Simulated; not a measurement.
# Ba2As4, r2SCAN: a self-consistent calculation at fixed positions

Program: an electronic-structure code (development build), plane waves with its own PAW datasets. The cell is a known structure type with other elements put in, then strained and with its atoms displaced. It was generated, and needn't be a real material.

## Input

Lengths are in Å, energies in eV and positions fractional. Keys for the starting density, mixing and convergence are left out.

```yaml
crystal:
  lattice:
    - [5.096058, -0.009148, 0.042489]
    - [-0.007699, 4.255228, 0.042073]
    - [-1.783856, 0.092569, 9.046818]
  atoms:
    - { symbol: Ba, position: [0.409694, 0.259871, 0.278066] }
    - { symbol: Ba, position: [0.575102, 0.753585, 0.716956] }
    - { symbol: As, position: [0.83588, 0.272951, 0.023521] }
    - { symbol: As, position: [0.177515, 0.746827, 0.976295] }
    - { symbol: As, position: [0.030879, 0.250592, 0.595653] }
    - { symbol: As, position: [0.946874, 0.739144, 0.396116] }
kpoints:
  mp_grid: { grid: [4, 4, 2], shift: [0.5, 0.0, 0.0] }
magnetization:
  spin_polarized: false
scf:
  occupations: { method: fermi_dirac }
  lower_state_search: "off"
hamiltonian:
  pseudopotentials: { kind: paw }
  xc: r2scan
basis:
  ecutwfc: 500
```

## Result

- Free energy: -31392.0202 eV per cell, -5232.0034 eV per atom (its zero depends on the PAW datasets)
- Energy extrapolated to zero smearing: -31392.0029 eV per cell
- Valence electrons: 80
- k-points at the start of the run: 16
- Spin: not polarised

Electrons near each atom are the smooth valence density's integral over a sphere (radii in Å: Ba 1.40, As 1.40). The spheres may overlap, only waves up to 11 Å⁻¹ are summed, and the values aren't ionic charges.

| Atom | Electrons |
|---|---|
| Ba 1 | 7.33 |
| Ba 2 | 7.33 |
| As 3 | 13.78 |
| As 4 | 13.79 |
| As 5 | 13.84 |
| As 6 | 13.84 |

Long-wave Fourier components of the smooth valence density, as its integral over the cell times exp(-iG·r), in electrons:

| h k l | d, Å | Re | Im |
|---|---|---|---|
| 0 0 1 | 9.060 | 1.86 | -0.64 |
| 1 0 0 | 5.008 | 25.8 | 0.67 |
| 1 0 -1 | 4.773 | -6.84 | -1.16 |
| 0 0 2 | 4.530 | 20.4 | 0.09 |
| 0 1 0 | 4.255 | -3.07 | 0.10 |
| 1 0 1 | 4.075 | -3.97 | -2.23 |
| 0 1 1 | 3.881 | -0.66 | 1.43 |
| 0 1 -1 | 3.822 | -1.84 | -0.73 |
| 1 0 -2 | 3.720 | 22.8 | 0.14 |
| 1 1 0 | 3.243 | 7.76 | -2.51 |
| 1 -1 0 | 3.242 | -10.6 | 0.16 |
| 1 -1 -1 | 3.192 | -6.53 | 0.12 |
| 1 1 -1 | 3.160 | 6.51 | -2.45 |
| 0 1 2 | 3.132 | -24.6 | -1.25 |

This state isn't known to be the ground state.
